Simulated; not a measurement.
# Rh2TeN2, PBE +U with spin-orbit coupling: a self-consistent calculation at fixed positions

Program: an electronic-structure code (development build), plane waves with its own PAW datasets. The cell is a known structure type with other elements put in, at an estimated volume. It was generated, and needn't be a real material.

## Input

Lengths are in Å, energies in eV and positions fractional. Keys for the starting density, mixing and convergence are left out.

```yaml
crystal:
  lattice:
    - [0.0, 3.597463, 0.0]
    - [3.597463, 0.0, 0.0]
    - [1.798731, 1.798731, -5.717944]
  atoms:
    - { symbol: Rh, position: [0.344, 0.344, 0.312], spin: 1, spin_axis: [0.0, 1.0, 0.0] }
    - { symbol: Rh, position: [0.656, 0.656, 0.688], spin: 1, spin_axis: [0.0, 1.0, 0.0] }
    - { symbol: Te, position: [0.0, 0.0, 0.0] }
    - { symbol: "N", position: [0.25, 0.75, 0.5] }
    - { symbol: "N", position: [0.75, 0.25, 0.5] }
kpoints:
  mp_grid: { grid: [5, 5, 3], shift: [0.5, 0.5, 0.5] }
magnetization:
  noncollinear: true
  spin_orbit: true
scf:
  occupations: { method: gaussian, width: 0.0774 }
hamiltonian:
  pseudopotentials: { kind: paw_fr }
  xc: pbe
  hubbard:
    projectors: all-electron-ortho-atomic
    sites: [{ species: Rh, l: d, u: 3.94, j: 0.55 }]
basis:
  ecutwfc: 420
```

## Result

- Free energy: -20550.8659 eV per cell, -4110.1732 eV per atom (its zero depends on the PAW datasets)
- Energy extrapolated to zero smearing: -20550.8624 eV per cell
- Valence electrons: 60
- k-points at the start of the run: 38
- Spin: spinor wavefunctions
- Total spin moment of the cell: about (-0.8, 0.9, 0.1) μB

Electrons near each atom are the smooth valence density's integral over a sphere (radii in Å: Rh 1.40, Te 1.40, N 1.02). The spheres may overlap, only waves up to 11 Å⁻¹ are summed, and the values aren't ionic charges. The spin moments are the program's own, under a smooth weight round each atom that overlaps its neighbours', so an atom can show some of a neighbour's spin and they needn't add up to the total.

| Atom | Electrons | Spin moment (x, y, z), μB |
|---|---|---|
| Rh 1 | 16.37 | -0.37, 0.42, 0.07 |
| Rh 2 | 16.37 | -0.37, 0.42, 0.07 |
| Te 3 | 13.95 | -0.01, 0.01, 0.00 |
| N 4 | 4.71 | 0.00, 0.00, 0.00 |
| N 5 | 4.71 | 0.00, 0.00, 0.00 |

Eigenvalues of the Hubbard occupation matrices (spin and orbital together):

- Rh 1 4d: 0.45 0.62 0.63 0.77 0.80 0.80 0.94 0.94 0.95 0.95
- Rh 2 4d: 0.45 0.62 0.63 0.77 0.80 0.80 0.94 0.94 0.95 0.95

Long-wave Fourier components of the smooth valence density, as its integral over the cell times exp(-iG·r), in electrons:

| h k l | d, Å | Re | Im |
|---|---|---|---|
| 0 0 1 | 5.718 | -6.68 | 0.00 |
| 0 1 0 | 3.432 | -2.73 | 0.00 |
| 0 1 1 | 3.432 | -2.73 | 0.00 |
| 1 0 0 | 3.432 | -2.73 | 0.00 |
| 1 0 1 | 3.432 | -2.73 | 0.00 |
| 0 0 2 | 2.859 | 0.81 | 0.00 |
| 0 1 2 | 2.616 | 26.6 | 0.00 |
| 0 1 -1 | 2.616 | 26.6 | 0.00 |
| 1 0 2 | 2.616 | 26.6 | 0.00 |
| 1 0 -1 | 2.616 | 26.6 | 0.00 |
| 1 1 1 | 2.544 | 20.6 | 0.00 |
| 1 -1 0 | 2.544 | 20.6 | 0.00 |
| 1 1 0 | 2.324 | 5.97 | 0.00 |
| 1 1 2 | 2.324 | 5.97 | 0.00 |

This state isn't known to be the ground state.
